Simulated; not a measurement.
# H2Rb2C, PBE: a self-consistent calculation at fixed positions

Program: an electronic-structure code (development build), plane waves with its own PAW datasets. The cell is a known structure type with other elements put in, then strained and with its atoms displaced. It was generated, and needn't be a real material.

## Input

Lengths are in Å, energies in eV and positions fractional. Keys for the starting density, mixing and convergence are left out.

```yaml
crystal:
  lattice:
    - [2.070047, 3.687405, -0.026025]
    - [-2.060636, 3.681971, 0.054378]
    - [-0.131908, 0.026855, 6.595304]
  atoms:
    - { symbol: H, position: [0.33704, 0.322637, 0.590206] }
    - { symbol: H, position: [0.689484, 0.652932, 0.392269] }
    - { symbol: Rb, position: [0.391028, 0.314001, 0.202629] }
    - { symbol: Rb, position: [0.709199, 0.665279, 0.770748] }
    - { symbol: C, position: [0.995626, 0.03264, 0.001661] }
kpoints:
  mp_grid: { grid: [5, 5, 3], shift: [0.0, 0.5, 0.0] }
magnetization:
  spin_polarized: false
scf:
  occupations: { method: fermi_dirac, width: 0.0953 }
  lower_state_search: "off"
hamiltonian:
  pseudopotentials: { kind: paw }
  xc: pbe
basis:
  ecutwfc: 420
```

## Result

- Free energy: -6808.8491 eV per cell, -1361.7698 eV per atom (its zero depends on the PAW datasets)
- Energy extrapolated to zero smearing: -6808.7127 eV per cell
- Valence electrons: 24
- k-points at the start of the run: 38
- Spin: not polarised

Electrons near each atom are the smooth valence density's integral over a sphere (radii in Å: H 0.66, Rb 1.40, C 1.06). The spheres may overlap, only waves up to 11 Å⁻¹ are summed, and the values aren't ionic charges.

| Atom | Electrons |
|---|---|
| H 1 | 0.56 |
| H 2 | 0.56 |
| Rb 3 | 7.54 |
| Rb 4 | 7.53 |
| C 5 | 3.18 |

Long-wave Fourier components of the smooth valence density, as its integral over the cell times exp(-iG·r), in electrons:

| h k l | d, Å | Re | Im |
|---|---|---|---|
| 0 0 1 | 6.591 | 5.09 | 0.12 |
| 1 1 0 | 3.685 | -3.37 | 0.82 |
| 1 0 0 | 3.606 | -3.30 | 1.85 |
| 0 1 0 | 3.597 | -2.81 | -0.94 |
| 0 0 2 | 3.296 | -5.34 | -1.41 |
| 1 1 1 | 3.227 | 8.91 | -1.57 |
| 0 1 1 | 3.210 | -4.85 | -1.61 |
| 1 1 -1 | 3.205 | -4.23 | 2.30 |
| 1 0 -1 | 3.205 | 8.11 | -2.31 |
| 1 0 1 | 3.124 | -4.27 | 1.88 |
| 0 1 -1 | 3.108 | 8.95 | -0.59 |
| 0 1 2 | 2.478 | 0.72 | -0.54 |
| 1 0 -2 | 2.471 | 7.19 | -2.50 |
| 1 1 2 | 2.466 | 7.42 | -0.66 |

This state isn't known to be the ground state.
